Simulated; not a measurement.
# Nd2Au4, PBE: a self-consistent calculation at fixed positions

Program: an electronic-structure code (development build), plane waves with its own PAW datasets. The cell is a known structure type with other elements put in, at an estimated volume. It was generated, and needn't be a real material.

## Input

Lengths are in Å, energies in eV and positions fractional. Keys for the starting density, mixing and convergence are left out.

```yaml
crystal:
  lattice:
    - [0.0, 7.43501865, 0.0]
    - [3.71750932, 0.0, 0.0]
    - [1.85875466, 1.85875466, -4.51411846]
  atoms:
    - { symbol: Nd, position: [0.0, 0.0, 0.0], spin: 3.0 }
    - { symbol: Nd, position: [0.5, 0.0, 0.0], spin: 3.0 }
    - { symbol: Au, position: [0.165, 0.33, 0.34], spin: 0.0 }
    - { symbol: Au, position: [0.665, 0.33, 0.34], spin: 0.0 }
    - { symbol: Au, position: [0.335, 0.67, 0.66], spin: 0.0 }
    - { symbol: Au, position: [0.835, 0.67, 0.66], spin: 0.0 }
kpoints:
  mp_grid: { grid: [3, 5, 4], shift: [0.5, 0.5, 0.5] }
magnetization:
  spin_polarized: true
scf:
  occupations: { method: fermi_dirac, width: 0.0575 }
hamiltonian:
  pseudopotentials: { kind: paw }
  xc: pbe
basis:
  ecutwfc: 420
```

## Result

- Free energy: -67263.2915 eV per cell, -11210.5486 eV per atom (its zero depends on the PAW datasets)
- Energy extrapolated to zero smearing: -67263.2554 eV per cell
- Valence electrons: 104
- k-points at the start of the run: 30
- Spin: collinear
- Total spin moment of the cell: about 6.9 μB

Electrons near each atom are the smooth valence density's integral over a sphere (radii in Å: Nd 1.40, Au 1.40). The spheres may overlap, only waves up to 11 Å⁻¹ are summed, and the values aren't ionic charges. The spin moments are the program's own, from other spheres that don't overlap.

| Atom | Electrons | Spin moment, μB |
|---|---|---|
| Nd 1 | 11.66 | 3.22 |
| Nd 2 | 11.66 | 3.22 |
| Au 3 | 17.92 | 0.01 |
| Au 4 | 17.92 | 0.01 |
| Au 5 | 17.92 | 0.01 |
| Au 6 | 17.92 | 0.01 |

Long-wave Fourier components of the smooth valence density, as the integral over the cell of the density times exp(-iG·r), in electrons:

| h k l | d, Å | Re | Im |
|---|---|---|---|
| 0 0 1 | 4.514 | -13.2 | 0.00 |
| 2 0 0 | 3.438 | -9.84 | 0.00 |
| 2 0 1 | 3.438 | -9.84 | 0.00 |
| 0 1 0 | 3.438 | -9.85 | 0.00 |
| 0 1 1 | 3.438 | -9.85 | 0.00 |
| 2 1 1 | 2.629 | 52.0 | 0.00 |
| 2 -1 0 | 2.629 | 52.0 | 0.00 |
| 2 0 -1 | 2.339 | 44.4 | 0.00 |
| 2 0 2 | 2.339 | 44.4 | 0.00 |
| 0 1 2 | 2.339 | 44.4 | 0.00 |
| 0 1 -1 | 2.339 | 44.4 | 0.00 |
| 2 1 0 | 2.272 | -9.68 | 0.00 |
| 2 -1 -1 | 2.272 | -9.68 | 0.00 |
| 2 1 2 | 2.272 | -9.69 | 0.00 |

This state isn't known to be the ground state. An open f shell has many self-consistent states, and a run often ends in a higher one.
